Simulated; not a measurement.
# AgInLi2, r2SCAN: a self-consistent calculation at fixed positions

Program: an electronic-structure code (development build), plane waves with its own PAW datasets. The cell is a known structure type with other elements put in, at an estimated volume. It was generated, and needn't be a real material.

## Input

Lengths are in Å, energies in eV and positions fractional. Keys for the starting density, mixing and convergence are left out.

```yaml
crystal:
  lattice:
    - [0.0, 3.237348, 3.237348]
    - [3.237348, 0.0, 3.237348]
    - [3.237348, 3.237348, 0.0]
  atoms:
    - { symbol: Ag, position: [0.75, 0.75, 0.75] }
    - { symbol: In, position: [0.0, 0.0, 0.0] }
    - { symbol: Li, position: [0.25, 0.25, 0.25] }
    - { symbol: Li, position: [0.5, 0.5, 0.5] }
kpoints:
  mp_grid: { grid: [5, 5, 5], shift: [0.0, 0.0, 0.0] }
magnetization:
  spin_polarized: false
scf:
  occupations: { method: fermi_dirac }
  lower_state_search: "off"
hamiltonian:
  pseudopotentials: { kind: paw }
  xc: r2scan
basis:
  ecutwfc: 500
```

## Result

- Free energy: -13627.2700 eV per cell, -3406.8175 eV per atom (its zero depends on the PAW datasets)
- Energy extrapolated to zero smearing: -13627.2413 eV per cell
- Valence electrons: 38
- k-points at the start of the run: 10
- Spin: not polarised

Electrons near each atom are the smooth valence density's integral over a sphere (radii in Å: Ag 1.40, In 1.40, Li 1.40). The spheres may overlap, only waves up to 11 Å⁻¹ are summed, and the values aren't ionic charges.

| Atom | Electrons |
|---|---|
| Ag 1 | 18.17 |
| In 2 | 11.56 |
| Li 3 | 2.73 |
| Li 4 | 2.70 |

Long-wave Fourier components of the smooth valence density, as its integral over the cell times exp(-iG·r), in electrons:

| h k l | d, Å | Re | Im |
|---|---|---|---|
| 0 0 1 | 3.738 | 6.87 | 12.4 |
| 0 1 0 | 3.738 | 6.87 | 12.4 |
| 1 0 0 | 3.738 | 6.87 | 12.4 |
| 1 1 1 | 3.738 | 6.87 | -12.4 |
| 0 1 1 | 3.237 | -5.24 | 0.00 |
| 1 0 1 | 3.237 | -5.24 | 0.00 |
| 1 1 0 | 3.237 | -5.24 | 0.00 |
| 0 1 -1 | 2.289 | 18.6 | 0.00 |
| 1 0 -1 | 2.289 | 18.6 | 0.00 |
| 1 1 2 | 2.289 | 18.6 | 0.00 |
| 1 2 1 | 2.289 | 18.6 | 0.00 |
| 1 -1 0 | 2.289 | 18.6 | 0.00 |
| 2 1 1 | 2.289 | 18.6 | 0.00 |
| 1 1 -1 | 1.952 | 3.09 | 6.57 |

This state isn't known to be the ground state.
